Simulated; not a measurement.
# Be2ScLiP2, LDA: a self-consistent calculation at fixed positions

Program: an electronic-structure code (development build), plane waves with its own PAW datasets. The cell is a crystal's, with a point defect. It was generated, and needn't be a real material.

## Input

Lengths are in Å, energies in eV and positions fractional. Keys for the starting density, mixing and convergence are left out.

```yaml
crystal:
  lattice:
    - [3.762915, 0.027078, 0.005168]
    - [0.027078, 3.687009, -0.019753]
    - [0.008619, -0.032942, 6.33781]
  atoms:
    - { symbol: Be, position: [0.015099, 0.000792, 0.992883] }
    - { symbol: Be, position: [0.439354, 0.496362, 0.003886] }
    - { symbol: Sc, position: [0.567083, 0.005939, 0.634324] }
    - { symbol: Li, position: [0.913975, 0.548822, 0.363815] }
    - { symbol: P, position: [0.433371, 0.937235, 0.231063] }
    - { symbol: P, position: [0.97202, 0.511447, 0.775512] }
kpoints:
  mp_grid: { grid: [5, 5, 3], shift: [0.0, 0.0, 0.5] }
magnetization:
  spin_polarized: false
scf:
  occupations: { method: fermi_dirac }
  lower_state_search: "off"
hamiltonian:
  pseudopotentials: { kind: paw }
  xc: lda
basis:
  ecutwfc: 420
```

## Result

- Free energy: -3921.5976 eV per cell, -653.5996 eV per atom (its zero depends on the PAW datasets)
- Energy extrapolated to zero smearing: -3921.5407 eV per cell
- Valence electrons: 28
- k-points at the start of the run: 38
- Spin: not polarised

Electrons near each atom are the smooth valence density's integral over a sphere (radii in Å: Be 1.31, Sc 1.40, Li 1.40, P 1.39). The spheres may overlap, only waves up to 11 Å⁻¹ are summed, and the values aren't ionic charges.

| Atom | Electrons |
|---|---|
| Be 1 | 1.97 |
| Be 2 | 1.98 |
| Sc 3 | 9.71 |
| Li 4 | 2.86 |
| P 5 | 4.63 |
| P 6 | 4.74 |

Long-wave Fourier components of the smooth valence density, as its integral over the cell times exp(-iG·r), in electrons:

| h k l | d, Å | Re | Im |
|---|---|---|---|
| 0 0 1 | 6.338 | -3.88 | 5.11 |
| 1 0 0 | 3.763 | -4.85 | 3.12 |
| 0 1 0 | 3.687 | 5.25 | 1.59 |
| 1 0 1 | 3.239 | 0.54 | -4.67 |
| 1 0 -1 | 3.231 | 5.74 | -1.03 |
| 0 1 -1 | 3.201 | -4.63 | -2.62 |
| 0 1 1 | 3.172 | -2.01 | 2.39 |
| 0 0 2 | 3.169 | -3.69 | -4.51 |
| 1 1 0 | 2.653 | -8.24 | 1.13 |
| 1 -1 0 | 2.614 | -8.08 | 0.57 |
| 1 1 -1 | 2.452 | 7.10 | 1.30 |
| 1 1 1 | 2.442 | 1.74 | -3.85 |
| 1 0 2 | 2.427 | 1.41 | 6.25 |
| 1 -1 1 | 2.425 | 1.92 | -3.15 |

This state isn't known to be the ground state.
